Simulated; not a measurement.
# ScAu, PBE with spin-orbit coupling: a self-consistent calculation at fixed positions

Program: an electronic-structure code (development build), plane waves with its own PAW datasets. The cell is strained, with displaced atoms. It was generated, and needn't be a real material.

## Input

Lengths are in Å, energies in eV and positions fractional. Keys for the starting density, mixing and convergence are left out.

```yaml
crystal:
  lattice:
    - [3.413011, 0.002552, 0.02451]
    - [0.002552, 3.397965, -0.001302]
    - [0.02451, -0.001302, 3.388999]
  atoms:
    - { symbol: Sc, position: [0.550149, 0.451141, 0.424931] }
    - { symbol: Au, position: [0.002649, 0.859446, 0.041413] }
kpoints:
  mp_grid: { grid: [5, 5, 5], shift: [0.0, 0.0, 0.5] }
magnetization:
  noncollinear: true
  spin_orbit: true
scf:
  occupations: { method: gaussian, width: 0.0155 }
hamiltonian:
  pseudopotentials: { kind: paw_fr }
  xc: pbe
basis:
  ecutwfc: 420
```

## Result

- Free energy: -15323.8632 eV per cell, -7661.9316 eV per atom (its zero depends on the PAW datasets)
- Energy extrapolated to zero smearing: -15323.8631 eV per cell
- Valence electrons: 30
- k-points at the start of the run: 63
- Spin: spinor wavefunctions, with every site's spin moment under 0.01 μB

Electrons near each atom are the smooth valence density's integral over a sphere (radii in Å: Sc 1.40, Au 1.40). The spheres may overlap, only waves up to 11 Å⁻¹ are summed, and the values aren't ionic charges.

| Atom | Electrons |
|---|---|
| Sc 1 | 9.68 |
| Au 2 | 18.00 |

Long-wave Fourier components of the smooth valence density, as its integral over the cell times exp(-iG·r), in electrons:

| h k l | d, Å | Re | Im |
|---|---|---|---|
| 1 0 0 | 3.413 | 6.36 | 1.98 |
| 0 1 0 | 3.398 | 1.55 | 7.95 |
| 0 0 1 | 3.389 | 6.32 | -6.55 |
| 1 0 1 | 2.422 | 14.0 | -1.73 |
| 1 1 0 | 2.410 | 11.0 | 6.96 |
| 1 -1 0 | 2.406 | 9.84 | -10.1 |
| 0 1 -1 | 2.400 | 8.74 | 7.50 |
| 0 1 1 | 2.398 | 11.0 | 8.90 |
| 1 0 -1 | 2.388 | 12.4 | -1.35 |
| 1 1 1 | 1.973 | 1.94 | 2.05 |
| 1 -1 1 | 1.972 | -1.31 | -5.58 |
| 1 1 -1 | 1.955 | -0.71 | 7.83 |
| 1 -1 -1 | 1.952 | 3.50 | -0.42 |
| 2 0 0 | 1.706 | 7.66 | -2.00 |

This state isn't known to be the ground state.
